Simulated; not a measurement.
# H6Rb2Tl2, PBE: a self-consistent calculation at fixed positions

Program: an electronic-structure code (development build), plane waves with its own PAW datasets. The cell is a known structure type with other elements put in, at an estimated volume. It was generated, and needn't be a real material.

## Input

Lengths are in Å, energies in eV and positions fractional. Keys for the starting density, mixing and convergence are left out.

```yaml
crystal:
  lattice:
    - [5.468126, 0.0, 0.0]
    - [0.0, 6.368233, 0.0]
    - [-2.596644, 0.0, 8.005914]
  atoms:
    - { symbol: H, position: [0.907, 0.25, 0.6392] }
    - { symbol: H, position: [0.093, 0.75, 0.3608] }
    - { symbol: Rb, position: [0.1822, 0.75, 0.769] }
    - { symbol: Rb, position: [0.8178, 0.25, 0.231] }
    - { symbol: H, position: [0.6969, 0.4513, 0.8276] }
    - { symbol: H, position: [0.3031, 0.9513, 0.1724] }
    - { symbol: H, position: [0.3031, 0.5487, 0.1724] }
    - { symbol: H, position: [0.6969, 0.0487, 0.8276] }
    - { symbol: Tl, position: [0.761, 0.25, 0.7614] }
    - { symbol: Tl, position: [0.239, 0.75, 0.2386] }
kpoints:
  mp_grid: { grid: [4, 3, 3], shift: [0.5, 0.0, 0.0] }
magnetization:
  spin_polarized: false
scf:
  occupations: { method: fermi_dirac }
  lower_state_search: "off"
hamiltonian:
  pseudopotentials: { kind: paw }
  xc: pbe
basis:
  ecutwfc: 420
```

## Result

- Free energy: -29511.1433 eV per cell, -2951.1143 eV per atom (its zero depends on the PAW datasets)
- Energy extrapolated to zero smearing: -29511.0840 eV per cell
- Valence electrons: 50
- k-points at the start of the run: 12
- Spin: not polarised

Electrons near each atom are the smooth valence density's integral over a sphere (radii in Å: H 0.66, Rb 1.40, Tl 1.40). The spheres may overlap, only waves up to 11 Å⁻¹ are summed, and the values aren't ionic charges.

| Atom | Electrons |
|---|---|
| H 1 | 0.79 |
| H 2 | 0.79 |
| Rb 3 | 7.43 |
| Rb 4 | 7.43 |
| H 5 | 0.80 |
| H 6 | 0.80 |
| H 7 | 0.80 |
| H 8 | 0.80 |
| Tl 9 | 12.11 |
| Tl 10 | 12.11 |

Long-wave Fourier components of the smooth valence density, as its integral over the cell times exp(-iG·r), in electrons:

| h k l | d, Å | Re | Im |
|---|---|---|---|
| 0 0 1 | 8.006 | 4.08 | 0.00 |
| 1 0 0 | 5.201 | 7.14 | 0.00 |
| 1 0 -1 | 5.147 | 11.7 | 0.00 |
| 0 1 1 | 4.984 | 9.80 | 0.00 |
| 0 1 -1 | 4.984 | -9.80 | 0.00 |
| 1 1 0 | 4.028 | 29.7 | 0.00 |
| 1 -1 0 | 4.028 | -29.7 | 0.00 |
| 1 1 -1 | 4.003 | 4.86 | 0.00 |
| 1 -1 -1 | 4.003 | -4.86 | 0.00 |
| 0 0 2 | 4.003 | -30.4 | 0.00 |
| 1 0 1 | 3.852 | -11.4 | 0.00 |
| 1 0 -2 | 3.787 | -3.22 | 0.00 |
| 0 1 2 | 3.389 | -0.80 | 0.00 |
| 0 1 -2 | 3.389 | 0.80 | 0.00 |

This state isn't known to be the ground state.
